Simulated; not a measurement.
# Fe4As4Mn4, PBE: a self-consistent calculation at fixed positions

Program: an electronic-structure code (development build), plane waves with its own PAW datasets. The cell is disordered. It was generated, and needn't be a real material.

## Input

Lengths are in Å, energies in eV and positions fractional. Keys for the starting density, mixing and convergence are left out.

```yaml
crystal:
  lattice:
    - [5.60365, -1.212428, 0.899182]
    - [0.483425, 5.45132, -0.199188]
    - [0.831609, 0.026641, 5.547854]
  atoms:
    - { symbol: Fe, position: [0.023118, 0.925298, 0.319947] }
    - { symbol: Fe, position: [0.576326, 0.759906, 0.322848] }
    - { symbol: Fe, position: [0.816671, 0.109567, 0.055229] }
    - { symbol: Fe, position: [0.412381, 0.159617, 0.334131] }
    - { symbol: As, position: [0.403891, 0.288213, 0.770789] }
    - { symbol: As, position: [0.743175, 0.418767, 0.437064] }
    - { symbol: As, position: [0.124552, 0.345465, 0.191845] }
    - { symbol: As, position: [0.177145, 0.734883, 0.60974] }
    - { symbol: Mn, position: [0.71173, 0.513979, 0.934775] }
    - { symbol: Mn, position: [0.043507, 0.296337, 0.637354] }
    - { symbol: Mn, position: [0.33322, 0.729558, 0.002707] }
    - { symbol: Mn, position: [0.675003, 0.975448, 0.68685] }
kpoints:
  mp_grid: { grid: [4, 4, 4], shift: [0.0, 0.0, 0.5] }
magnetization:
  spin_polarized: false
scf:
  occupations: { method: fermi_dirac }
  lower_state_search: "off"
hamiltonian:
  pseudopotentials: { kind: paw }
  xc: pbe
basis:
  ecutwfc: 420
```

## Result

- Free energy: -52933.8649 eV per cell, -4411.1554 eV per atom (its zero depends on the PAW datasets)
- Energy extrapolated to zero smearing: -52933.4707 eV per cell
- Valence electrons: 184
- k-points at the start of the run: 32
- Spin: not polarised

Electrons near each atom are the smooth valence density's integral over a sphere (radii in Å: Fe 1.40, As 1.40, Mn 1.40). The spheres may overlap, only waves up to 11 Å⁻¹ are summed, and the values aren't ionic charges.

| Atom | Electrons |
|---|---|
| Fe 1 | 15.97 |
| Fe 2 | 15.93 |
| Fe 3 | 15.90 |
| Fe 4 | 15.95 |
| As 5 | 14.49 |
| As 6 | 14.56 |
| As 7 | 14.70 |
| As 8 | 14.20 |
| Mn 9 | 14.48 |
| Mn 10 | 14.98 |
| Mn 11 | 14.59 |
| Mn 12 | 14.63 |

Long-wave Fourier components of the smooth valence density, as its integral over the cell times exp(-iG·r), in electrons:

| h k l | d, Å | Re | Im |
|---|---|---|---|
| 1 0 0 | 5.498 | -4.22 | 4.48 |
| 0 1 0 | 5.430 | 3.79 | -13.5 |
| 0 0 1 | 5.358 | -10.2 | -11.6 |
| 1 0 1 | 4.572 | -6.31 | -0.07 |
| 1 -1 0 | 4.139 | -2.77 | 12.7 |
| 0 1 1 | 3.854 | -2.43 | -10.0 |
| 0 1 -1 | 3.775 | -10.7 | 10.9 |
| 1 -1 1 | 3.662 | -0.46 | 3.50 |
| 1 1 0 | 3.636 | 5.30 | -7.18 |
| 1 0 -1 | 3.372 | -4.84 | 8.50 |
| 1 1 1 | 3.353 | 0.14 | -1.01 |
| 1 -1 -1 | 2.990 | 1.43 | 26.3 |
| 2 0 1 | 2.806 | -18.9 | 7.22 |
| 1 1 -1 | 2.753 | 27.1 | -2.00 |

This state isn't known to be the ground state.
